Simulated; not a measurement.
# Ir5Th, r2SCAN with spin-orbit coupling: a self-consistent calculation at fixed positions

Program: an electronic-structure code (development build), plane waves with its own PAW datasets. The cell matches entry 1522075 of the Crystallography Open Database, at 0.993 times its volume per atom.

## Input

Lengths are in Å, energies in eV and positions fractional. Keys for the starting density, mixing and convergence are left out.

```yaml
crystal:
  lattice:
    - [5.318833, 0.0, 0.0]
    - [-2.659417, 4.606247, 0.0]
    - [0.0, 0.0, 4.257461]
  atoms:
    - { symbol: Ir, position: [0.5, 0.0, 0.5] }
    - { symbol: Ir, position: [0.5, 0.5, 0.5] }
    - { symbol: Ir, position: [0.0, 0.5, 0.5] }
    - { symbol: Ir, position: [0.3333, 0.6667, 0.0] }
    - { symbol: Ir, position: [0.6666, 0.3333, 0.0] }
    - { symbol: Th, position: [0.0, 0.0, 0.0] }
kpoints:
  mp_grid: { grid: [4, 4, 4], shift: [0.0, 0.0, 0.0] }
magnetization:
  noncollinear: true
  spin_orbit: true
scf:
  occupations: { method: fermi_dirac, width: 0.0134 }
hamiltonian:
  pseudopotentials: { kind: paw_fr }
  xc: r2scan
basis:
  ecutwfc: 500
```

## Result

- Free energy: -72835.7776 eV per cell, -12139.2963 eV per atom (its zero depends on the PAW datasets)
- Energy extrapolated to zero smearing: -72835.7754 eV per cell
- Valence electrons: 97
- k-points at the start of the run: 21
- Spin: spinor wavefunctions, with every site's spin moment under 0.01 μB

Electrons near each atom are the smooth valence density's integral over a sphere (radii in Å: Ir 1.40, Th 1.40). The spheres may overlap, only waves up to 11 Å⁻¹ are summed, and the values aren't ionic charges.

| Atom | Electrons |
|---|---|
| Ir 1 | 16.26 |
| Ir 2 | 16.26 |
| Ir 3 | 16.26 |
| Ir 4 | 16.29 |
| Ir 5 | 16.29 |
| Th 6 | 8.51 |

Long-wave Fourier components of the smooth valence density, as its integral over the cell times exp(-iG·r), in electrons:

| h k l | d, Å | Re | Im |
|---|---|---|---|
| 0 1 0 | 4.606 | -19.7 | 0.00 |
| 1 0 0 | 4.606 | -19.7 | 0.00 |
| 1 -1 0 | 4.606 | -19.7 | 0.00 |
| 0 0 1 | 4.258 | -6.18 | 0.00 |
| 0 1 1 | 3.127 | 4.08 | 0.00 |
| 0 1 -1 | 3.127 | 4.08 | 0.00 |
| 1 0 1 | 3.127 | 4.08 | 0.00 |
| 1 0 -1 | 3.127 | 4.08 | 0.00 |
| 1 -1 1 | 3.127 | 4.08 | 0.00 |
| 1 -1 -1 | 3.127 | 4.08 | 0.00 |
| 1 1 0 | 2.659 | 11.3 | 0.01 |
| 1 -2 0 | 2.659 | 11.3 | 0.01 |
| 2 -1 0 | 2.659 | 11.3 | 0.01 |
| 0 2 0 | 2.303 | 16.1 | 0.00 |

This state isn't known to be the ground state.
